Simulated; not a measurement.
# YbBi2V2, PBE +U: a self-consistent calculation at fixed positions

Program: an electronic-structure code (development build), plane waves with its own PAW datasets. The cell is a known structure type with other elements put in, at an estimated volume. It was generated, and needn't be a real material.

## Input

Lengths are in Å, energies in eV and positions fractional. Keys for the starting density, mixing and convergence are left out.

```yaml
crystal:
  lattice:
    - [2.35762762, 4.08352744, 0.0]
    - [-2.35762762, 4.08352744, 0.0]
    - [0.0, 0.0, 7.62824074]
  atoms:
    - { symbol: Yb, position: [0.0, 0.0, 0.0], spin: 1.0 }
    - { symbol: Bi, position: [0.6667, 0.6666, 0.24119] }
    - { symbol: Bi, position: [0.3333, 0.3334, 0.75881] }
    - { symbol: V, position: [0.6667, 0.6666, 0.6308], spin: 2.0 }
    - { symbol: V, position: [0.3333, 0.3334, 0.3692], spin: 2.0 }
kpoints:
  mp_grid: { grid: [5, 5, 3], shift: [0.0, 0.0, 0.0] }
magnetization:
  spin_polarized: true
scf:
  occupations: { method: cold, width: 0.0349 }
hamiltonian:
  pseudopotentials: { kind: paw }
  xc: pbe
  hubbard:
    projectors: all-electron-ortho-atomic
    sites:
      - { species: V, l: d, u_eff: 2.92 }
      - { species: Yb, l: f, u_eff: 4.26 }
basis:
  ecutwfc: 420
```

## Result

- Free energy: -44408.5742 eV per cell, -8881.7148 eV per atom (its zero depends on the PAW datasets)
- Energy extrapolated to zero smearing: -44408.5741 eV per cell
- Valence electrons: 80
- k-points at the start of the run: 38 (the crystal's symmetry wasn't imposed)
- Spin: collinear
- Total spin moment of the cell: about 6.0 μB

Electrons near each atom are the smooth valence density's integral over a sphere (radii in Å: Yb 1.40, Bi 1.40, V 1.40). The spheres may overlap, only waves up to 11 Å⁻¹ are summed, and the values aren't ionic charges. The spin moments are the program's own, from other spheres that don't overlap.

| Atom | Electrons | Spin moment, μB |
|---|---|---|
| Yb 1 | 22.04 | -0.06 |
| Bi 2 | 13.06 | -0.14 |
| Bi 3 | 13.06 | -0.15 |
| V 4 | 11.78 | 2.90 |
| V 5 | 11.73 | 2.77 |

Long-wave Fourier components of the smooth valence density, as its integral over the cell times exp(-iG·r), in electrons:

| h k l | d, Å | Re | Im |
|---|---|---|---|
| 0 0 1 | 7.628 | 7.49 | 0.00 |
| 0 1 0 | 4.083 | -1.28 | 0.06 |
| 1 0 0 | 4.083 | -1.26 | 0.06 |
| 1 1 0 | 4.083 | -1.28 | -0.01 |
| 0 0 2 | 3.814 | -2.58 | -0.02 |
| 0 1 1 | 3.600 | 28.4 | -0.06 |
| 0 1 -1 | 3.600 | 19.4 | -0.04 |
| 1 0 1 | 3.600 | 28.4 | -0.06 |
| 1 0 -1 | 3.600 | 19.4 | -0.05 |
| 1 1 1 | 3.600 | 19.4 | -0.01 |
| 1 1 -1 | 3.600 | 28.4 | 0.02 |
| 0 1 2 | 2.787 | 38.6 | 0.03 |
| 0 1 -2 | 2.787 | 8.61 | 0.04 |
| 1 0 2 | 2.787 | 38.6 | 0.03 |

This state isn't known to be the ground state.
